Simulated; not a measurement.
# S8Sb4, a composed functional: a self-consistent calculation at fixed positions

Program: an electronic-structure code (development build), plane waves with its own PAW datasets. The cell is a known structure type with other elements put in, then strained and with its atoms displaced. It was generated, and needn't be a real material.

## Input

Lengths are in Å, energies in eV and positions fractional. Keys for the starting density, mixing and convergence are left out.

```yaml
crystal:
  lattice:
    - [7.488505, -0.012144, 0.105912]
    - [-0.014447, 8.61274, -0.007672]
    - [0.051895, -0.00316, 3.778645]
  atoms:
    - { symbol: S, position: [0.836907, 0.040648, 0.323899] }
    - { symbol: S, position: [0.187607, 0.945905, 0.798354] }
    - { symbol: S, position: [0.363895, 0.431677, 0.18865] }
    - { symbol: S, position: [0.685695, 0.565131, 0.700297] }
    - { symbol: Sb, position: [0.102498, 0.129569, 0.185503] }
    - { symbol: Sb, position: [0.897715, 0.860425, 0.830963] }
    - { symbol: Sb, position: [0.619036, 0.382869, 0.249207] }
    - { symbol: Sb, position: [0.403681, 0.607813, 0.772715] }
    - { symbol: S, position: [0.494844, 0.832677, 0.233387] }
    - { symbol: S, position: [0.519559, 0.166994, 0.77367] }
    - { symbol: S, position: [0.050335, 0.666211, 0.314628] }
    - { symbol: S, position: [0.969693, 0.329051, 0.726478] }
kpoints:
  mp_grid: { grid: [3, 2, 5], shift: [0.5, 0.0, 0.0] }
magnetization:
  spin_polarized: false
scf:
  occupations: { method: fermi_dirac, width: 0.0118 }
  lower_state_search: "off"
hamiltonian:
  pseudopotentials: { kind: paw }
  xc: { exchange: rpbe, correlation: pbe }
basis:
  ecutwfc: 420
```

## Result

- Free energy: -33206.7964 eV per cell, -2767.2330 eV per atom (its zero depends on the PAW datasets)
- Energy extrapolated to zero smearing: -33206.7941 eV per cell
- Valence electrons: 108
- k-points at the start of the run: 16
- Spin: not polarised

Electrons near each atom are the smooth valence density's integral over a sphere (radii in Å: S 1.32, Sb 1.40). The spheres may overlap, only waves up to 11 Å⁻¹ are summed, and the values aren't ionic charges.

| Atom | Electrons |
|---|---|
| S 1 | 5.66 |
| S 2 | 5.61 |
| S 3 | 6.08 |
| S 4 | 5.70 |
| Sb 5 | 13.41 |
| Sb 6 | 13.21 |
| Sb 7 | 13.63 |
| Sb 8 | 13.50 |
| S 9 | 5.10 |
| S 10 | 5.12 |
| S 11 | 5.13 |
| S 12 | 5.13 |

Long-wave Fourier components of the smooth valence density, as its integral over the cell times exp(-iG·r), in electrons:

| h k l | d, Å | Re | Im |
|---|---|---|---|
| 0 1 0 | 8.613 | -2.13 | 0.24 |
| 1 0 0 | 7.486 | -0.48 | 1.80 |
| 1 -1 0 | 5.659 | 26.3 | -1.97 |
| 1 1 0 | 5.641 | 28.2 | -1.10 |
| 0 2 0 | 4.306 | 4.34 | 0.54 |
| 0 0 1 | 3.777 | 9.34 | -0.10 |
| 2 0 0 | 3.743 | 16.3 | -0.54 |
| 1 -2 0 | 3.738 | 13.8 | -0.59 |
| 1 2 0 | 3.728 | -22.3 | -0.94 |
| 0 1 -1 | 3.462 | 24.1 | 1.69 |
| 0 1 1 | 3.457 | -13.7 | -0.37 |
| 2 -1 0 | 3.437 | 20.3 | -0.86 |
| 2 1 0 | 3.429 | -21.0 | 0.06 |
| 1 0 1 | 3.411 | 2.29 | -4.03 |

This state isn't known to be the ground state.
